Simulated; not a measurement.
# La3Sn3Mg3, a composed functional: a self-consistent calculation at fixed positions

Program: an electronic-structure code (development build), plane waves with its own PAW datasets. The cell is a known structure type with other elements put in, at an estimated volume. It was generated, and needn't be a real material.

## Input

Lengths are in Å, energies in eV and positions fractional. Keys for the starting density, mixing and convergence are left out.

```yaml
crystal:
  lattice:
    - [3.869572, 6.702292, 0.0]
    - [-3.869572, 6.702292, 0.0]
    - [0.0, 0.0, 4.688603]
  atoms:
    - { symbol: La, position: [0.4232, 0.5768, 0.0] }
    - { symbol: La, position: [0.5768, 0.0, 0.0] }
    - { symbol: La, position: [0.0, 0.4232, 0.0] }
    - { symbol: Sn, position: [0.0, 0.0, 0.0] }
    - { symbol: Sn, position: [0.3333, 0.3334, 0.5] }
    - { symbol: Sn, position: [0.6667, 0.6666, 0.5] }
    - { symbol: Mg, position: [0.7567, 0.2433, 0.5] }
    - { symbol: Mg, position: [0.2433, 0.0, 0.5] }
    - { symbol: Mg, position: [0.0, 0.7567, 0.5] }
kpoints:
  mp_grid: { grid: [3, 3, 4], shift: [0.0, 0.0, 0.0] }
magnetization:
  spin_polarized: false
scf:
  occupations: { method: cold, width: 0.0102 }
  lower_state_search: "off"
hamiltonian:
  pseudopotentials: { kind: paw }
  xc: { exchange: rpw86, correlation: pbe }
basis:
  ecutwfc: 420
```

## Result

- Free energy: -42946.4998 eV per cell, -4771.8333 eV per atom (its zero depends on the PAW datasets)
- Energy extrapolated to zero smearing: -42946.4996 eV per cell
- Valence electrons: 105
- k-points at the start of the run: 12
- Spin: not polarised

Electrons near each atom are the smooth valence density's integral over a sphere (radii in Å: La 1.40, Sn 1.40, Mg 1.40). The spheres may overlap, only waves up to 11 Å⁻¹ are summed, and the values aren't ionic charges.

| Atom | Electrons |
|---|---|
| La 1 | 8.23 |
| La 2 | 8.23 |
| La 3 | 8.23 |
| Sn 4 | 12.38 |
| Sn 5 | 12.44 |
| Sn 6 | 12.44 |
| Mg 7 | 8.95 |
| Mg 8 | 8.95 |
| Mg 9 | 8.95 |

Long-wave Fourier components of the smooth valence density, as the integral over the cell of the density times exp(-iG·r), in electrons:

| h k l | d, Å | Re | Im |
|---|---|---|---|
| 0 1 0 | 6.702 | 3.11 | 0.00 |
| 1 0 0 | 6.702 | 3.12 | 0.00 |
| 1 1 0 | 6.702 | 3.12 | 0.00 |
| 0 0 1 | 4.689 | -15.5 | 0.00 |
| 1 -1 0 | 3.870 | 15.8 | -4.94 |
| 1 2 0 | 3.870 | 15.8 | -4.94 |
| 2 1 0 | 3.870 | 15.8 | 4.94 |
| 0 1 1 | 3.842 | 6.82 | 0.00 |
| 0 1 -1 | 3.842 | 6.82 | 0.00 |
| 1 0 1 | 3.842 | 6.81 | 0.00 |
| 1 0 -1 | 3.842 | 6.81 | 0.00 |
| 1 1 1 | 3.842 | 6.81 | 0.00 |
| 1 1 -1 | 3.842 | 6.81 | 0.00 |
| 0 2 0 | 3.351 | 2.62 | 0.00 |

This state isn't known to be the ground state.
